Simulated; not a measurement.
# LaCuGa3, a composed functional: a self-consistent calculation at fixed positions

Program: an electronic-structure code (development build), plane waves with its own PAW datasets. The cell is strained, with displaced atoms. It was generated, and needn't be a real material.

## Input

Lengths are in Å, energies in eV and positions fractional. Keys for the starting density, mixing and convergence are left out.

```yaml
crystal:
  lattice:
    - [0.024679, 4.407083, -0.037092]
    - [4.380255, 0.024679, 0.009838]
    - [2.19047, 2.261116, -5.340311]
  atoms:
    - { symbol: La, position: [0.165337, 0.139214, 0.701281] }
    - { symbol: Cu, position: [0.536528, 0.464262, 0.930906] }
    - { symbol: Ga, position: [0.845584, 0.425941, 0.237869] }
    - { symbol: Ga, position: [0.373979, 0.905997, 0.246417] }
    - { symbol: Ga, position: [0.730265, 0.727741, 0.492174] }
kpoints:
  mp_grid: { grid: [5, 5, 4], shift: [0.5, 0.0, 0.0] }
magnetization:
  spin_polarized: false
scf:
  occupations: { method: methfessel_paxton, width: 0.0229 }
  lower_state_search: "off"
hamiltonian:
  pseudopotentials: { kind: paw }
  xc: { exchange: { b88: 0.32, pbe: 0.68 }, correlation: pbe }
basis:
  ecutwfc: 420
```

## Result

- Free energy: -24245.9475 eV per cell, -4849.1895 eV per atom (its zero depends on the PAW datasets)
- Energy extrapolated to zero smearing: -24245.9475 eV per cell
- Valence electrons: 69
- k-points at the start of the run: 51
- Spin: not polarised

Electrons near each atom are the smooth valence density's integral over a sphere (radii in Å: La 1.40, Cu 1.40, Ga 1.40). The spheres may overlap, only waves up to 11 Å⁻¹ are summed, and the values aren't ionic charges.

| Atom | Electrons |
|---|---|
| La 1 | 8.20 |
| Cu 2 | 18.54 |
| Ga 3 | 12.04 |
| Ga 4 | 12.08 |
| Ga 5 | 12.34 |

Long-wave Fourier components of the smooth valence density, as its integral over the cell times exp(-iG·r), in electrons:

| h k l | d, Å | Re | Im |
|---|---|---|---|
| 0 0 1 | 5.326 | 3.18 | -8.63 |
| 1 0 1 | 4.096 | -8.68 | -7.21 |
| 0 1 0 | 4.058 | -14.2 | 3.23 |
| 1 0 0 | 4.048 | -15.6 | 10.1 |
| 0 1 1 | 4.044 | -7.07 | -14.8 |
| 1 1 1 | 3.124 | 8.04 | 11.0 |
| 1 -1 0 | 3.089 | 9.39 | -13.7 |
| 1 0 2 | 2.788 | -14.3 | 0.16 |
| 0 1 -1 | 2.764 | -17.4 | -7.73 |
| 0 1 2 | 2.752 | -11.6 | -3.27 |
| 1 0 -1 | 2.742 | -14.3 | -1.55 |
| 1 1 2 | 2.705 | 1.17 | 27.6 |
| 1 -1 1 | 2.690 | -1.81 | 18.1 |
| 1 1 0 | 2.685 | 1.71 | -22.1 |

This state isn't known to be the ground state.
